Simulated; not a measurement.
# S4GaInCd, r2SCAN: a self-consistent calculation at fixed positions

Program: an electronic-structure code (development build), plane waves with its own PAW datasets. The cell is strained, with displaced atoms. It was generated, and needn't be a real material.

## Input

Lengths are in Å, energies in eV and positions fractional. Keys for the starting density, mixing and convergence are left out.

```yaml
crystal:
  lattice:
    - [3.938469, -0.026624, 0.03737]
    - [-1.992291, 3.45485, -0.001218]
    - [0.121466, 0.065557, 12.867038]
  atoms:
    - { symbol: S, position: [0.001512, 0.004453, 0.34116] }
    - { symbol: S, position: [0.385355, 0.701342, 0.103309] }
    - { symbol: Ga, position: [0.338257, 0.682274, 0.286798] }
    - { symbol: In, position: [0.28583, 0.65783, 0.812808] }
    - { symbol: Cd, position: [0.032195, 0.025727, 0.536342] }
    - { symbol: S, position: [0.673319, 0.341383, 0.92898] }
    - { symbol: S, position: [0.342517, 0.685877, 0.613052] }
kpoints:
  mp_grid: { grid: [5, 5, 2], shift: [0.5, 0.0, 0.5] }
magnetization:
  spin_polarized: false
scf:
  occupations: { method: gaussian, width: 0.0876 }
  lower_state_search: "off"
hamiltonian:
  pseudopotentials: { kind: paw }
  xc: r2scan
basis:
  ecutwfc: 500
```

## Result

- Free energy: -21295.4250 eV per cell, -3042.2036 eV per atom (its zero depends on the PAW datasets)
- Energy extrapolated to zero smearing: -21295.4195 eV per cell
- Valence electrons: 70
- k-points at the start of the run: 25
- Spin: not polarised

Electrons near each atom are the smooth valence density's integral over a sphere (radii in Å: S 1.32, Ga 1.40, In 1.40, Cd 1.40). The spheres may overlap, only waves up to 11 Å⁻¹ are summed, and the values aren't ionic charges.

| Atom | Electrons |
|---|---|
| S 1 | 5.41 |
| S 2 | 5.03 |
| Ga 3 | 12.02 |
| In 4 | 11.30 |
| Cd 5 | 18.82 |
| S 6 | 5.07 |
| S 7 | 5.44 |

Long-wave Fourier components of the smooth valence density, as the integral over the cell of the density times exp(-iG·r), in electrons:

| h k l | d, Å | Re | Im |
|---|---|---|---|
| 0 0 1 | 12.865 | -14.6 | 1.51 |
| 0 0 2 | 6.432 | 1.09 | 3.62 |
| 0 0 3 | 4.288 | -9.33 | 17.6 |
| 0 1 0 | 3.441 | 5.12 | 16.7 |
| 1 -1 0 | 3.438 | 2.01 | 16.3 |
| 1 0 0 | 3.398 | 5.00 | -21.1 |
| 0 1 1 | 3.333 | -14.0 | 0.04 |
| 1 -1 1 | 3.331 | -14.0 | -1.67 |
| 0 1 -1 | 3.316 | -21.1 | 1.41 |
| 1 -1 -1 | 3.312 | -21.1 | -0.68 |
| 1 0 1 | 3.303 | -17.2 | 7.81 |
| 1 0 -1 | 3.268 | -15.8 | 0.99 |
| 0 0 4 | 3.216 | 5.89 | -28.2 |
| 0 1 2 | 3.047 | 13.6 | -21.6 |

This state isn't known to be the ground state.
